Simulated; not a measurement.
# C2H4Cl2F2, PBE: a self-consistent calculation at fixed positions

Program: an electronic-structure code (development build), plane waves with its own PAW datasets. The cell matches entry 2013049 of the Crystallography Open Database, at 0.998 times its volume per atom.

## Input

Lengths are in Å, energies in eV and positions fractional. Keys for the starting density, mixing and convergence are left out.

```yaml
crystal:
  lattice:
    - [6.763903, 0.0, 0.0]
    - [0.0, 4.145434, 0.0]
    - [-1.567663, 0.0, 4.766685]
  atoms:
    - { symbol: C, position: [0.1916, 0.8602, 0.3506] }
    - { symbol: C, position: [0.8084, 0.3602, 0.6494] }
    - { symbol: H, position: [0.15, 0.6089, 0.292] }
    - { symbol: H, position: [0.85, 0.1089, 0.708] }
    - { symbol: H, position: [0.265, 0.894, 0.572] }
    - { symbol: H, position: [0.735, 0.394, 0.428] }
    - { symbol: Cl, position: [0.3661, 0.9939, 0.1699] }
    - { symbol: Cl, position: [0.6339, 0.4939, 0.8301] }
    - { symbol: F, position: [0.014, 0.0425, 0.2628] }
    - { symbol: F, position: [0.986, 0.5425, 0.7372] }
kpoints:
  mp_grid: { grid: [3, 4, 4], shift: [0.0, 0.0, 0.0] }
magnetization:
  spin_polarized: false
scf:
  occupations: { method: fermi_dirac, width: 0.1202 }
  lower_state_search: "off"
hamiltonian:
  pseudopotentials: { kind: paw }
  xc: pbe
basis:
  ecutwfc: 420
```

## Result

- Free energy: -4341.5846 eV per cell, -434.1585 eV per atom (its zero depends on the PAW datasets)
- Energy extrapolated to zero smearing: -4341.5846 eV per cell
- Valence electrons: 40
- k-points at the start of the run: 21
- Spin: not polarised

Electrons near each atom are the smooth valence density's integral over a sphere (radii in Å: C 1.06, H 0.66, Cl 1.28, F 0.96). The spheres may overlap, only waves up to 11 Å⁻¹ are summed, and the values aren't ionic charges.

| Atom | Electrons |
|---|---|
| C 1 | 4.75 |
| C 2 | 4.75 |
| H 3 | 0.87 |
| H 4 | 0.87 |
| H 5 | 0.90 |
| H 6 | 0.90 |
| Cl 7 | 6.34 |
| Cl 8 | 6.34 |
| F 9 | 6.83 |
| F 10 | 6.83 |

Long-wave Fourier components of the smooth valence density, as its integral over the cell times exp(-iG·r), in electrons:

| h k l | d, Å | Re | Im |
|---|---|---|---|
| 1 0 0 | 6.425 | 8.51 | 0.00 |
| 0 0 1 | 4.767 | -1.46 | 0.00 |
| 1 0 -1 | 4.572 | 7.26 | 0.00 |
| 1 1 0 | 3.483 | 5.26 | -10.3 |
| 1 -1 0 | 3.483 | -5.26 | -10.3 |
| 1 0 1 | 3.359 | -14.9 | 0.00 |
| 2 0 0 | 3.213 | 4.80 | 0.00 |
| 2 0 -1 | 3.161 | 1.07 | 0.00 |
| 0 1 1 | 3.128 | 0.70 | -17.9 |
| 0 1 -1 | 3.128 | -0.70 | 17.9 |
| 1 1 -1 | 3.071 | -1.26 | 6.31 |
| 1 -1 -1 | 3.071 | 1.26 | 6.31 |
| 1 1 1 | 2.610 | -3.87 | -6.42 |
| 1 -1 1 | 2.610 | 3.87 | -6.42 |

This state isn't known to be the ground state.
